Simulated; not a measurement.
# PbO3Mn, a composed functional: a self-consistent calculation at fixed positions

Program: an electronic-structure code (development build), plane waves with its own PAW datasets. The cell is a known structure type with other elements put in, at an estimated volume. It was generated, and needn't be a real material.

## Input

Lengths are in Å, energies in eV and positions fractional. Keys for the starting density, mixing and convergence are left out.

```yaml
crystal:
  lattice:
    - [2.92223, 2.925703, 0.0]
    - [2.92223, -2.925703, 0.0]
    - [0.0, 0.0, -4.102038]
  atoms:
    - { symbol: Pb, position: [0.0, 0.0, 0.0] }
    - { symbol: O, position: [0.482, 0.038, 0.5] }
    - { symbol: O, position: [0.962, 0.518, 0.5] }
    - { symbol: O, position: [0.48, 0.52, 0.0] }
    - { symbol: Mn, position: [0.469, 0.531, 0.5], spin: 4.5 }
kpoints:
  mp_grid: { grid: [3, 3, 3], shift: [0, 0, 0] }
magnetization:
  spin_polarized: true
scf:
  occupations: { method: fermi_dirac, width: 0.0405 }
hamiltonian:
  pseudopotentials: { kind: paw }
  xc:
    exchange: pbe
    correlation: pbe
    exx: [{ coeff: 0.29, omega: 0.466 }, { coeff: 0.041 }]
basis:
  ecutwfc: 420
```

## Result

The hybrid ran on the mesh above. Its free energy and density were then corrected to a 4×4×5 mesh, by adding the change that a PBE run showed between the two meshes.

- Free energy: -17506.9166 eV per cell, -3501.3833 eV per atom (its zero depends on the PAW datasets)
- Valence electrons: 47
- Spin: collinear
- Total spin moment of the cell: about 3.0 μB

Electrons near each atom are the smooth valence density's integral over a sphere (radii in Å: Pb 1.40, O 0.95, Mn 1.40). The spheres may overlap, only waves up to 11 Å⁻¹ are summed, and the values aren't ionic charges. The spin moments are the program's own, from other spheres that don't overlap.

| Atom | Electrons | Spin moment, μB |
|---|---|---|
| Pb 1 | 11.65 | -0.01 |
| O 2 | 5.54 | -0.39 |
| O 3 | 5.57 | -0.23 |
| O 4 | 5.55 | -0.40 |
| Mn 5 | 14.46 | 3.56 |

Long-wave Fourier components of the smooth valence density, as the integral over the cell of the density times exp(-iG·r), in electrons:

| h k l | d, Å | Re | Im |
|---|---|---|---|
| 0 1 0 | 4.135 | -7.37 | 2.29 |
| 1 0 0 | 4.135 | -7.22 | -2.27 |
| 0 0 1 | 4.102 | -7.50 | 0.00 |
| 1 -1 0 | 2.926 | 12.5 | 1.86 |
| 1 1 0 | 2.922 | 12.9 | -0.01 |
| 0 1 1 | 2.912 | 12.7 | -0.84 |
| 0 1 -1 | 2.912 | 12.7 | -0.84 |
| 1 0 1 | 2.912 | 12.7 | 0.83 |
| 1 0 -1 | 2.912 | 12.7 | 0.83 |
| 1 -1 1 | 2.382 | 8.12 | 0.16 |
| 1 -1 -1 | 2.382 | 8.12 | 0.16 |
| 1 1 1 | 2.380 | 7.98 | 0.00 |
| 1 1 -1 | 2.380 | 7.98 | 0.00 |
| 0 2 0 | 2.068 | 20.6 | -5.88 |

This state isn't known to be the ground state. The atoms' spin moments are those before the correction to the finer mesh.
